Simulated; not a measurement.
# TeAg2Ta3S6, RPBE: a self-consistent calculation at fixed positions

Program: an electronic-structure code (development build), plane waves with its own PAW datasets. The cell is a known structure type with other elements put in, at an estimated volume. It was generated, and needn't be a real material.

## Input

Lengths are in Å, energies in eV and positions fractional. Keys for the starting density, mixing and convergence are left out.

```yaml
crystal:
  lattice:
    - [2.788625, 4.830039, 0.0]
    - [-2.788625, 4.830039, 0.0]
    - [0.0, 0.0, 8.086493]
  atoms:
    - { symbol: Te, position: [0.0, 0.0, 0.0] }
    - { symbol: Ag, position: [0.3333, 0.3334, 0.0] }
    - { symbol: Ag, position: [0.6667, 0.6666, 0.0] }
    - { symbol: Ta, position: [0.3409, 0.6591, 0.5] }
    - { symbol: Ta, position: [0.6591, 0.0, 0.5] }
    - { symbol: Ta, position: [0.0, 0.3409, 0.5] }
    - { symbol: S, position: [0.6667, 0.6666, 0.3153] }
    - { symbol: S, position: [0.6666, 0.6667, 0.6847] }
    - { symbol: S, position: [0.3333, 0.3334, 0.3153] }
    - { symbol: S, position: [0.3333, 0.3333, 0.6847] }
    - { symbol: S, position: [0.0, 0.0, 0.3254] }
    - { symbol: S, position: [0.0, 0.0, 0.6746] }
kpoints:
  mp_grid: { grid: [4, 4, 3], shift: [0.0, 0.0, 0.5] }
magnetization:
  spin_polarized: false
scf:
  occupations: { method: methfessel_paxton, width: 0.071 }
  lower_state_search: "off"
hamiltonian:
  pseudopotentials: { kind: paw }
  xc: rpbe
basis:
  ecutwfc: 420
```

## Result

- Free energy: -57461.3082 eV per cell, -4788.4424 eV per atom (its zero depends on the PAW datasets)
- Energy extrapolated to zero smearing: -57461.3079 eV per cell
- Valence electrons: 129
- k-points at the start of the run: 17
- Spin: not polarised

Electrons near each atom are the smooth valence density's integral over a sphere (radii in Å: Te 1.40, Ag 1.40, Ta 1.40, S 1.32). The spheres may overlap, only waves up to 11 Å⁻¹ are summed, and the values aren't ionic charges.

| Atom | Electrons |
|---|---|
| Te 1 | 14.01 |
| Ag 2 | 17.96 |
| Ag 3 | 17.96 |
| Ta 4 | 11.79 |
| Ta 5 | 11.79 |
| Ta 6 | 11.79 |
| S 7 | 5.75 |
| S 8 | 5.75 |
| S 9 | 5.75 |
| S 10 | 5.75 |
| S 11 | 5.75 |
| S 12 | 5.75 |

Long-wave Fourier components of the smooth valence density, as its integral over the cell times exp(-iG·r), in electrons:

| h k l | d, Å | Re | Im |
|---|---|---|---|
| 0 0 1 | 8.086 | 1.84 | 0.00 |
| 0 1 0 | 4.830 | -4.23 | 0.00 |
| 1 0 0 | 4.830 | -4.21 | 0.00 |
| 1 1 0 | 4.830 | -4.21 | 0.00 |
| 0 1 1 | 4.147 | -3.12 | 0.00 |
| 0 1 -1 | 4.147 | -3.12 | 0.00 |
| 1 0 1 | 4.147 | -3.10 | 0.00 |
| 1 0 -1 | 4.147 | -3.11 | 0.00 |
| 1 1 1 | 4.147 | -3.10 | 0.00 |
| 1 1 -1 | 4.147 | -3.11 | 0.00 |
| 0 0 2 | 4.043 | 52.9 | 0.00 |
| 0 1 2 | 3.100 | -3.28 | 0.00 |
| 0 1 -2 | 3.100 | -3.28 | 0.00 |
| 1 0 2 | 3.100 | -3.26 | 0.00 |

This state isn't known to be the ground state.
